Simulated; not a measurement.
# NaBr, r2SCAN: a self-consistent calculation at fixed positions

Program: an electronic-structure code (development build), plane waves with its own PAW datasets. The cell is a known structure type with other elements put in, at an estimated volume. It was generated, and needn't be a real material.

## Input

Lengths are in Å, energies in eV and positions fractional. Keys for the starting density, mixing and convergence are left out.

```yaml
crystal:
  lattice:
    - [0.0, 3.00782, 3.00782]
    - [3.00782, 0.0, 3.00782]
    - [3.00782, 3.00782, 0.0]
  atoms:
    - { symbol: Na, position: [0.0, 0.0, 0.0] }
    - { symbol: Br, position: [0.5, 0.5, 0.5] }
kpoints:
  mp_grid: { grid: [5, 5, 5], shift: [0.0, 0.0, 0.0] }
magnetization:
  spin_polarized: false
scf:
  occupations: { method: fermi_dirac }
  lower_state_search: "off"
hamiltonian:
  pseudopotentials: { kind: paw }
  xc: r2scan
basis:
  ecutwfc: 500
```

## Result

- Free energy: -4285.0825 eV per cell, -2142.5412 eV per atom (its zero depends on the PAW datasets)
- Energy extrapolated to zero smearing: -4285.0825 eV per cell
- Valence electrons: 16
- k-points at the start of the run: 10
- Spin: not polarised

Electrons near each atom are the smooth valence density's integral over a sphere (radii in Å: Na 1.40, Br 1.40). The spheres may overlap, only waves up to 11 Å⁻¹ are summed, and the values aren't ionic charges.

| Atom | Electrons |
|---|---|
| Na 1 | 8.20 |
| Br 2 | 6.14 |

Long-wave Fourier components of the smooth valence density, as its integral over the cell times exp(-iG·r), in electrons:

| h k l | d, Å | Re | Im |
|---|---|---|---|
| 0 0 1 | 3.473 | 3.31 | 0.00 |
| 0 1 0 | 3.473 | 3.31 | 0.00 |
| 1 0 0 | 3.473 | 3.31 | 0.00 |
| 1 1 1 | 3.473 | 3.31 | 0.00 |
| 0 1 1 | 3.008 | 9.57 | 0.00 |
| 1 0 1 | 3.008 | 9.57 | 0.00 |
| 1 1 0 | 3.008 | 9.57 | 0.00 |
| 0 1 -1 | 2.127 | 6.60 | 0.00 |
| 1 0 -1 | 2.127 | 6.60 | 0.00 |
| 1 1 2 | 2.127 | 6.60 | 0.00 |
| 1 2 1 | 2.127 | 6.60 | 0.00 |
| 1 -1 0 | 2.127 | 6.60 | 0.00 |
| 2 1 1 | 2.127 | 6.60 | 0.00 |
| 0 1 2 | 1.814 | 4.60 | 0.00 |

This state isn't known to be the ground state.
